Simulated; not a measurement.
# Li4H4Rh, r2SCANh: a self-consistent calculation at fixed positions

Program: an electronic-structure code (development build), plane waves with its own PAW datasets. The cell is strained, with displaced atoms. It was generated, and needn't be a real material.

## Input

Lengths are in Å, energies in eV and positions fractional. Keys for the starting density, mixing and convergence are left out.

```yaml
crystal:
  lattice:
    - [0.097038, -0.024103, 3.994816]
    - [3.366739, -3.279843, 2.090745]
    - [3.156708, 3.16685, -1.941213]
  atoms:
    - { symbol: Li, position: [0.209313, 0.19337, 0.582425] }
    - { symbol: Li, position: [0.388648, 0.380576, 0.189157] }
    - { symbol: Li, position: [0.809078, 0.806083, 0.392363] }
    - { symbol: Li, position: [0.588158, 0.609506, 0.827676] }
    - { symbol: H, position: [0.312007, 0.765745, 0.356641] }
    - { symbol: H, position: [0.058858, 0.629588, 0.769167] }
    - { symbol: H, position: [0.694789, 0.244734, 0.614993] }
    - { symbol: H, position: [0.94018, 0.365908, 0.237798] }
    - { symbol: Rh, position: [0.985624, 0.011633, 0.996365] }
kpoints:
  mp_grid: { grid: [3, 2, 2], shift: [0, 0, 0] }
magnetization:
  spin_polarized: false
scf:
  occupations: { method: fermi_dirac, width: 0.0865 }
hamiltonian:
  pseudopotentials: { kind: paw }
  xc: r2scanh
basis:
  ecutwfc: 500
```

## Result

The hybrid ran on the mesh above. Its free energy and density were then corrected to a 5×4×4 mesh, by adding the change that an r2SCAN run showed between the two meshes.

- Free energy: -7301.8234 eV per cell, -811.3137 eV per atom (its zero depends on the PAW datasets)
- Valence electrons: 33
- k-points at the start of the run: 8
- Spin: not polarised

Electrons near each atom are the smooth valence density's integral over a sphere (radii in Å: Li 1.40, H 0.66, Rh 1.40). The spheres may overlap, only waves up to 11 Å⁻¹ are summed, and the values aren't ionic charges.

| Atom | Electrons |
|---|---|
| Li 1 | 2.90 |
| Li 2 | 2.85 |
| Li 3 | 2.84 |
| Li 4 | 2.81 |
| H 5 | 0.64 |
| H 6 | 0.63 |
| H 7 | 0.64 |
| H 8 | 0.66 |
| Rh 9 | 16.13 |

Long-wave Fourier components of the smooth valence density, as its integral over the cell times exp(-iG·r), in electrons:

| h k l | d, Å | Re | Im |
|---|---|---|---|
| 0 1 0 | 4.654 | 11.0 | -1.17 |
| 0 0 1 | 4.496 | 10.9 | -0.20 |
| 1 1 0 | 3.477 | 10.5 | 0.39 |
| 1 1 -1 | 3.406 | 10.8 | -0.59 |
| 1 0 0 | 3.374 | 10.6 | 0.76 |
| 1 0 -1 | 3.334 | 10.2 | 1.14 |
| 0 1 1 | 3.257 | 8.71 | -0.37 |
| 0 1 -1 | 3.210 | 9.17 | -0.56 |
| 1 2 0 | 2.426 | 7.35 | -0.17 |
| 1 2 -1 | 2.392 | 12.7 | -0.35 |
| 1 1 1 | 2.369 | 12.6 | 0.54 |
| 0 2 0 | 2.327 | 4.93 | -1.11 |
| 1 0 1 | 2.327 | 6.20 | 0.81 |
| 1 -1 0 | 2.323 | 12.4 | 1.26 |

This state isn't known to be the ground state.
